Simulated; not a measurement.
# Na2N2O6, PBE: a self-consistent calculation at fixed positions

Program: an electronic-structure code (development build), plane waves with its own PAW datasets. The cell is strained, with displaced atoms. It was generated, and needn't be a real material.

## Input

Lengths are in Å, energies in eV and positions fractional. Keys for the starting density, mixing and convergence are left out.

```yaml
crystal:
  lattice:
    - [5.309765, 0.03857, -0.019937]
    - [-2.62148, 4.398858, 0.09425]
    - [-2.665795, 1.561048, 5.721523]
  atoms:
    - { symbol: Na, position: [0.020082, 0.015903, 0.01169] }
    - { symbol: Na, position: [0.50001, 0.506706, 0.504162] }
    - { symbol: "N", position: [0.245636, 0.72958, 0.745105] }
    - { symbol: "N", position: [0.736281, 0.243172, 0.249016] }
    - { symbol: O, position: [0.507967, 0.74451, 0.763757] }
    - { symbol: O, position: [0.250897, 0.028746, 0.754246] }
    - { symbol: O, position: [0.004154, 0.505238, 0.74485] }
    - { symbol: O, position: [0.455432, 0.230676, 0.219079] }
    - { symbol: O, position: [0.770451, 0.99327, 0.269175] }
    - { symbol: O, position: [0.012072, 0.54198, 0.230234] }
kpoints:
  mp_grid: { grid: [4, 4, 3], shift: [0.5, 0.0, 0.5] }
magnetization:
  spin_polarized: false
scf:
  occupations: { method: fermi_dirac }
  lower_state_search: "off"
hamiltonian:
  pseudopotentials: { kind: paw }
  xc: pbe
basis:
  ecutwfc: 420
```

## Result

- Free energy: -7137.3259 eV per cell, -713.7326 eV per atom (its zero depends on the PAW datasets)
- Energy extrapolated to zero smearing: -7137.3258 eV per cell
- Valence electrons: 64
- k-points at the start of the run: 24
- Spin: not polarised

Electrons near each atom are the smooth valence density's integral over a sphere (radii in Å: Na 1.40, N 1.02, O 0.95). The spheres may overlap, only waves up to 11 Å⁻¹ are summed, and the values aren't ionic charges.

| Atom | Electrons |
|---|---|
| Na 1 | 8.47 |
| Na 2 | 8.30 |
| N 3 | 6.03 |
| N 4 | 5.49 |
| O 5 | 5.81 |
| O 6 | 5.54 |
| O 7 | 6.02 |
| O 8 | 5.68 |
| O 9 | 5.78 |
| O 10 | 5.56 |

Long-wave Fourier components of the smooth valence density, as its integral over the cell times exp(-iG·r), in electrons:

| h k l | d, Å | Re | Im |
|---|---|---|---|
| 0 0 1 | 5.680 | 1.44 | -0.18 |
| 1 0 0 | 4.438 | 0.56 | -2.81 |
| 1 -1 -1 | 4.398 | 1.12 | -1.25 |
| 0 1 0 | 4.235 | 0.30 | 0.37 |
| 1 0 -1 | 4.013 | -1.65 | -0.53 |
| 0 1 1 | 3.983 | -0.97 | -3.75 |
| 1 -1 0 | 3.950 | 0.61 | -0.73 |
| 1 -1 -2 | 3.142 | 29.2 | 0.38 |
| 1 0 1 | 3.140 | 25.8 | -2.79 |
| 0 1 -1 | 3.009 | 25.1 | 0.57 |
| 0 0 2 | 2.840 | -17.4 | -2.47 |
| 0 1 2 | 2.749 | -2.18 | 0.44 |
| 1 0 -2 | 2.718 | 0.73 | 1.55 |
| 1 -1 1 | 2.688 | -1.32 | -2.29 |

This state isn't known to be the ground state.
